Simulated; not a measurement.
# V3Br2Sn2, PBEsol: a self-consistent calculation at fixed positions

Program: an electronic-structure code (development build), plane waves with its own PAW datasets. The cell is a known structure type with other elements put in, at an estimated volume. It was generated, and needn't be a real material.

## Input

Lengths are in Å, energies in eV and positions fractional. Keys for the starting density, mixing and convergence are left out.

```yaml
crystal:
  lattice:
    - [2.83707804, 4.91395928, 0.0]
    - [-2.83707804, 4.91395928, 0.0]
    - [0.0, -3.2759689, 4.63451933]
  atoms:
    - { symbol: V, position: [0.0, 0.0, 0.5] }
    - { symbol: V, position: [0.5, 0.0, 0.5] }
    - { symbol: V, position: [0.0, 0.5, 0.5] }
    - { symbol: Br, position: [0.283, 0.283, 0.849] }
    - { symbol: Br, position: [0.717, 0.717, 0.151] }
    - { symbol: Sn, position: [0.5, 0.5, 0.5] }
    - { symbol: Sn, position: [0.0, 0.0, 0.0] }
kpoints:
  mp_grid: { grid: [4, 4, 4], shift: [0.0, 0.0, 0.0] }
magnetization:
  spin_polarized: false
scf:
  occupations: { method: fermi_dirac }
  lower_state_search: "off"
hamiltonian:
  pseudopotentials: { kind: paw }
  xc: pbesol
basis:
  ecutwfc: 420
```

## Result

- Free energy: -26028.7877 eV per cell, -3718.3982 eV per atom (its zero depends on the PAW datasets)
- Energy extrapolated to zero smearing: -26028.6819 eV per cell
- Valence electrons: 81
- k-points at the start of the run: 13
- Spin: not polarised

Electrons near each atom are the smooth valence density's integral over a sphere (radii in Å: V 1.40, Br 1.40, Sn 1.40). The spheres may overlap, only waves up to 11 Å⁻¹ are summed, and the values aren't ionic charges.

| Atom | Electrons |
|---|---|
| V 1 | 12.54 |
| V 2 | 12.54 |
| V 3 | 12.54 |
| Br 4 | 6.50 |
| Br 5 | 6.50 |
| Sn 6 | 12.37 |
| Sn 7 | 12.34 |

Long-wave Fourier components of the smooth valence density, as its integral over the cell times exp(-iG·r), in electrons:

| h k l | d, Å | Re | Im |
|---|---|---|---|
| 0 0 1 | 4.635 | -26.3 | 0.00 |
| 0 1 0 | 4.633 | 8.68 | 0.00 |
| 1 0 0 | 4.633 | 8.68 | 0.00 |
| 1 1 -1 | 4.633 | 8.68 | 0.00 |
| 0 1 -1 | 4.013 | 2.56 | 0.00 |
| 1 0 -1 | 4.013 | 2.56 | 0.00 |
| 1 1 0 | 4.013 | 2.56 | 0.00 |
| 0 1 1 | 2.838 | 10.8 | 0.00 |
| 1 0 1 | 2.838 | 10.8 | 0.00 |
| 1 1 -2 | 2.838 | 10.8 | 0.00 |
| 1 -1 0 | 2.837 | 12.5 | 0.00 |
| 1 2 -1 | 2.837 | 12.5 | 0.00 |
| 2 1 -1 | 2.837 | 12.5 | 0.00 |
| 0 1 -2 | 2.420 | 3.93 | 0.00 |

This state isn't known to be the ground state.
